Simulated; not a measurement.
# Sc4Pt6Si4, a composed functional: a self-consistent calculation at fixed positions

Program: an electronic-structure code (development build), plane waves with its own PAW datasets. The cell matches entry 1563572 of the Crystallography Open Database, at 0.978 times its volume per atom.

## Input

Lengths are in Å, energies in eV and positions fractional. Keys for the starting density, mixing and convergence are left out.

```yaml
crystal:
  lattice:
    - [6.302737, 0.0, 0.0]
    - [0.0, 8.617321, 0.0]
    - [0.0, 0.0, 4.003143]
  atoms:
    - { symbol: Sc, position: [0.391, 0.16984, 0.0] }
    - { symbol: Sc, position: [0.609, 0.83016, 0.0] }
    - { symbol: Sc, position: [0.891, 0.33016, 0.0] }
    - { symbol: Sc, position: [0.109, 0.66984, 0.0] }
    - { symbol: Pt, position: [0.19141, 0.41333, 0.5] }
    - { symbol: Pt, position: [0.80859, 0.58667, 0.5] }
    - { symbol: Pt, position: [0.69141, 0.08667, 0.5] }
    - { symbol: Pt, position: [0.30859, 0.91333, 0.5] }
    - { symbol: Pt, position: [0.0, 0.0, 0.0] }
    - { symbol: Pt, position: [0.5, 0.5, 0.0] }
    - { symbol: Si, position: [0.0753, 0.1501, 0.5] }
    - { symbol: Si, position: [0.9247, 0.8499, 0.5] }
    - { symbol: Si, position: [0.5753, 0.3499, 0.5] }
    - { symbol: Si, position: [0.4247, 0.6501, 0.5] }
kpoints:
  mp_grid: { grid: [3, 2, 5], shift: [0.0, 0.5, 0.5] }
magnetization:
  spin_polarized: false
scf:
  occupations: { method: gaussian, width: 0.0328 }
  lower_state_search: "off"
hamiltonian:
  pseudopotentials: { kind: paw }
  xc: { exchange: r2scan, correlation: pbesol }
basis:
  ecutwfc: 500
```

## Result

- Free energy: -86460.2467 eV per cell, -6175.7319 eV per atom (its zero depends on the PAW datasets)
- Energy extrapolated to zero smearing: -86460.2447 eV per cell
- Valence electrons: 168
- k-points at the start of the run: 6
- Spin: not polarised

Electrons near each atom are the smooth valence density's integral over a sphere (radii in Å: Sc 1.40, Pt 1.40, Si 1.40). The spheres may overlap, only waves up to 11 Å⁻¹ are summed, and the values aren't ionic charges.

| Atom | Electrons |
|---|---|
| Sc 1 | 9.60 |
| Sc 2 | 9.60 |
| Sc 3 | 9.60 |
| Sc 4 | 9.60 |
| Pt 5 | 17.29 |
| Pt 6 | 17.29 |
| Pt 7 | 17.29 |
| Pt 8 | 17.29 |
| Pt 9 | 17.43 |
| Pt 10 | 17.43 |
| Si 11 | 4.10 |
| Si 12 | 4.10 |
| Si 13 | 4.10 |
| Si 14 | 4.10 |

Long-wave Fourier components of the smooth valence density, as its integral over the cell times exp(-iG·r), in electrons:

| h k l | d, Å | Re | Im |
|---|---|---|---|
| 1 1 0 | 5.087 | 3.71 | 0.00 |
| 1 -1 0 | 5.087 | 3.71 | 0.00 |
| 0 2 0 | 4.309 | 33.7 | 0.00 |
| 0 0 1 | 4.003 | -3.76 | 0.00 |
| 1 2 0 | 3.557 | 23.2 | 0.00 |
| 1 -2 0 | 3.557 | -23.2 | 0.00 |
| 2 0 0 | 3.151 | -2.74 | 0.00 |
| 1 1 1 | 3.146 | 24.5 | 0.00 |
| 1 1 -1 | 3.146 | 24.5 | 0.00 |
| 1 -1 1 | 3.146 | 24.5 | 0.00 |
| 1 -1 -1 | 3.146 | 24.5 | 0.00 |
| 2 1 0 | 2.960 | 3.41 | 0.00 |
| 2 -1 0 | 2.960 | -3.41 | 0.00 |
| 0 2 1 | 2.933 | -10.2 | 0.00 |

This state isn't known to be the ground state.
